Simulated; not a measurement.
# Li2Te2Er2, PBE +U: a self-consistent calculation at fixed positions

Program: an electronic-structure code (development build), plane waves with its own PAW datasets. The cell is a known structure type with other elements put in, at an estimated volume. It was generated, and needn't be a real material.

## Input

Lengths are in Å, energies in eV and positions fractional. Keys for the starting density, mixing and convergence are left out.

```yaml
crystal:
  lattice:
    - [0.0, 5.43876488, 0.0]
    - [10.87752977, 0.0, 0.0]
    - [2.71938244, 2.71938244, -5.72466002]
  atoms:
    - { symbol: Li, position: [0.0, 0.0, 0.0] }
    - { symbol: Li, position: [0.0, 0.5, 0.0] }
    - { symbol: Te, position: [0.25, 0.375, 0.5] }
    - { symbol: Te, position: [0.25, 0.875, 0.5] }
    - { symbol: Er, position: [0.5, 0.25, 0.0] }
    - { symbol: Er, position: [0.5, 0.75, 0.0] }
kpoints:
  mp_grid: { grid: [4, 2, 3], shift: [0.5, 0.0, 0.5] }
magnetization:
  spin_polarized: true
scf:
  occupations: { method: methfessel_paxton, width: 0.149 }
hamiltonian:
  pseudopotentials: { kind: paw }
  xc: pbe
  hubbard:
    projectors: all-electron-ortho-atomic
    sites: [{ species: Er, l: f, u_eff: 7.45 }]
basis:
  ecutwfc: 420
```

## Result

- Free energy: -38542.9008 eV per cell, -6423.8168 eV per atom (its zero depends on the PAW datasets)
- Energy extrapolated to zero smearing: -38542.9012 eV per cell
- Valence electrons: 82
- k-points at the start of the run: 12
- Spin: collinear
- Total spin moment of the cell: about 4.5 μB

Electrons near each atom are the smooth valence density's integral over a sphere (radii in Å: Li 1.40, Te 1.40, Er 1.40). The spheres may overlap, only waves up to 11 Å⁻¹ are summed, and the values aren't ionic charges. The spin moments are the program's own, from other spheres that don't overlap.

| Atom | Electrons | Spin moment, μB |
|---|---|---|
| Li 1 | 2.20 | 0.06 |
| Li 2 | 2.20 | 0.06 |
| Te 3 | 13.95 | 0.01 |
| Te 4 | 13.95 | 0.01 |
| Er 5 | 19.85 | 2.06 |
| Er 6 | 19.85 | 2.06 |

Long-wave Fourier components of the smooth valence density, as its integral over the cell times exp(-iG·r), in electrons:

| h k l | d, Å | Re | Im |
|---|---|---|---|
| 0 0 1 | 5.725 | 15.0 | 0.00 |
| 0 2 0 | 4.913 | -31.9 | 25.9 |
| 0 2 1 | 4.913 | -31.9 | -25.9 |
| 1 0 0 | 4.913 | -31.9 | -25.9 |
| 1 0 1 | 4.913 | -31.9 | 25.9 |
| 1 2 1 | 3.846 | 14.5 | 0.00 |
| 1 -2 0 | 3.846 | 14.5 | 0.01 |
| 1 2 0 | 3.192 | 53.6 | 0.00 |
| 1 -2 1 | 3.192 | 53.6 | 0.00 |
| 1 2 2 | 3.192 | 53.6 | 0.00 |
| 1 -2 -1 | 3.192 | 53.6 | 0.01 |
| 0 2 -1 | 3.124 | -26.6 | -19.1 |
| 0 2 2 | 3.124 | -26.6 | 19.1 |
| 1 0 2 | 3.124 | -26.6 | -19.1 |

This state isn't known to be the ground state. An open f shell has many self-consistent states, and a run often ends in a higher one.
